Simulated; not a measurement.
# Lu4Mg4Au4, a composed functional: a self-consistent calculation at fixed positions

Program: an electronic-structure code (development build), plane waves with its own PAW datasets. The cell is a known structure type with other elements put in, at an estimated volume. It was generated, and needn't be a real material.

## Input

Lengths are in Å, energies in eV and positions fractional. Keys for the starting density, mixing and convergence are left out.

```yaml
crystal:
  lattice:
    - [7.536202, 0.0, 0.0]
    - [0.0, 4.383892, 0.0]
    - [0.0, 0.0, 8.787415]
  atoms:
    - { symbol: Lu, position: [0.03129, 0.25, 0.67482] }
    - { symbol: Lu, position: [0.46871, 0.75, 0.17482] }
    - { symbol: Lu, position: [0.53129, 0.25, 0.82518] }
    - { symbol: Lu, position: [0.96871, 0.75, 0.32518] }
    - { symbol: Mg, position: [0.1393, 0.25, 0.0612] }
    - { symbol: Mg, position: [0.3607, 0.75, 0.5612] }
    - { symbol: Mg, position: [0.6393, 0.25, 0.4388] }
    - { symbol: Mg, position: [0.8607, 0.75, 0.9388] }
    - { symbol: Au, position: [0.26713, 0.25, 0.37288] }
    - { symbol: Au, position: [0.23287, 0.75, 0.87288] }
    - { symbol: Au, position: [0.76713, 0.25, 0.12712] }
    - { symbol: Au, position: [0.73287, 0.75, 0.62712] }
kpoints:
  mp_grid: { grid: [3, 4, 2], shift: [0.5, 0.5, 0.5] }
magnetization:
  spin_polarized: false
scf:
  occupations: { method: fermi_dirac }
  lower_state_search: "off"
hamiltonian:
  pseudopotentials: { kind: paw }
  xc: { exchange: { slater: 0.7, pbe: 0.3 }, correlation: pbesol }
basis:
  ecutwfc: 420
```

## Result

- Free energy: -117299.3253 eV per cell, -9774.9438 eV per atom (its zero depends on the PAW datasets)
- Energy extrapolated to zero smearing: -117299.1336 eV per cell
- Valence electrons: 216
- k-points at the start of the run: 4
- Spin: not polarised

Electrons near each atom are the smooth valence density's integral over a sphere (radii in Å: Lu 1.40, Mg 1.40, Au 1.40). The spheres may overlap, only waves up to 11 Å⁻¹ are summed, and the values aren't ionic charges.

| Atom | Electrons |
|---|---|
| Lu 1 | 22.67 |
| Lu 2 | 22.67 |
| Lu 3 | 22.67 |
| Lu 4 | 22.67 |
| Mg 5 | 8.96 |
| Mg 6 | 8.96 |
| Mg 7 | 8.96 |
| Mg 8 | 8.96 |
| Au 9 | 17.84 |
| Au 10 | 17.84 |
| Au 11 | 17.84 |
| Au 12 | 17.84 |

Long-wave Fourier components of the smooth valence density, as its integral over the cell times exp(-iG·r), in electrons:

| h k l | d, Å | Re | Im |
|---|---|---|---|
| 1 0 1 | 5.721 | -13.3 | 0.00 |
| 1 0 -1 | 5.721 | -13.3 | 0.00 |
| 0 0 2 | 4.394 | -25.7 | 0.00 |
| 0 1 1 | 3.923 | 16.9 | 0.00 |
| 0 1 -1 | 3.923 | -16.9 | 0.00 |
| 1 0 2 | 3.796 | 26.5 | 0.00 |
| 1 0 -2 | 3.796 | -26.5 | 0.00 |
| 2 0 0 | 3.768 | 11.1 | 0.00 |
| 1 1 1 | 3.480 | 21.5 | 0.00 |
| 1 1 -1 | 3.480 | 21.5 | 0.00 |
| 1 -1 1 | 3.480 | -21.5 | 0.00 |
| 1 -1 -1 | 3.480 | -21.5 | 0.00 |
| 2 0 1 | 3.463 | 22.1 | 0.00 |
| 2 0 -1 | 3.463 | -22.1 | 0.00 |

This state isn't known to be the ground state.
